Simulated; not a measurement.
# ErS2Rb, PBE with spin-orbit coupling: a self-consistent calculation at fixed positions

Program: an electronic-structure code (development build), plane waves with its own PAW datasets. The cell is strained, with displaced atoms. It was generated, and needn't be a real material.

## Input

Lengths are in Å, energies in eV and positions fractional. Keys for the starting density, mixing and convergence are left out.

```yaml
crystal:
  lattice:
    - [4.076669, -0.031796, 0.067289]
    - [-2.065871, 3.525621, -0.056372]
    - [0.145393, -2.389355, 7.74058]
  atoms:
    - { symbol: Er, position: [0.497315, 0.997291, 0.495455], spin: 3, spin_axis: [0.01794, -0.2949, 0.95536] }
    - { symbol: S, position: [0.231036, 0.476047, 0.691763] }
    - { symbol: S, position: [0.770337, 0.538183, 0.30356] }
    - { symbol: Rb, position: [0.00048, 0.996057, 0.00082] }
kpoints:
  mp_grid: { grid: [5, 5, 3], shift: [0.0, 0.0, 0.0] }
magnetization:
  noncollinear: true
  spin_orbit: true
scf:
  occupations: { method: fermi_dirac }
hamiltonian:
  pseudopotentials: { kind: paw_fr }
  xc: pbe
basis:
  ecutwfc: 420
```

## Result

- Free energy: -17180.3899 eV per cell, -4295.0975 eV per atom (its zero depends on the PAW datasets)
- Energy extrapolated to zero smearing: -17180.3633 eV per cell
- Valence electrons: 43
- k-points at the start of the run: 75
- Spin: spinor wavefunctions
- Total spin moment of the cell: about (-1.2, -0.2, 2.3) μB

Electrons near each atom are the smooth valence density's integral over a sphere (radii in Å: Er 1.40, S 1.32, Rb 1.40). The spheres may overlap, only waves up to 11 Å⁻¹ are summed, and the values aren't ionic charges. The spin moments are the program's own, under a smooth weight round each atom that overlaps its neighbours', so an atom can show some of a neighbour's spin and they needn't add up to the total.

| Atom | Electrons | Spin moment (x, y, z), μB |
|---|---|---|
| Er 1 | 19.79 | -1.09, -0.16, 2.12 |
| S 2 | 5.34 | -0.02, 0.00, 0.04 |
| S 3 | 5.36 | -0.02, 0.00, 0.03 |
| Rb 4 | 7.48 | 0.00, 0.00, 0.00 |

Long-wave Fourier components of the smooth valence density, as its integral over the cell times exp(-iG·r), in electrons:

| h k l | d, Å | Re | Im |
|---|---|---|---|
| 0 0 1 | 7.722 | -16.2 | -0.67 |
| 0 0 2 | 3.861 | 16.1 | 0.71 |
| 1 -1 0 | 3.489 | -10.2 | -0.12 |
| 0 1 -1 | 3.476 | -9.65 | 0.26 |
| 1 0 0 | 3.473 | -9.87 | -0.28 |
| 1 -1 1 | 3.426 | 14.1 | -0.07 |
| 0 1 0 | 3.347 | 13.9 | 0.67 |
| 1 0 -1 | 3.331 | 13.9 | -0.05 |
| 1 0 1 | 3.025 | 23.6 | 0.67 |
| 0 1 -2 | 3.018 | 23.4 | -0.79 |
| 1 -1 -1 | 2.979 | 23.3 | -0.38 |
| 1 -1 2 | 2.865 | -7.13 | -0.74 |
| 0 1 1 | 2.781 | -7.52 | -0.62 |
| 1 0 -2 | 2.764 | -7.41 | 0.49 |

This state isn't known to be the ground state. An open f shell has many self-consistent states, and a run often ends in a higher one.
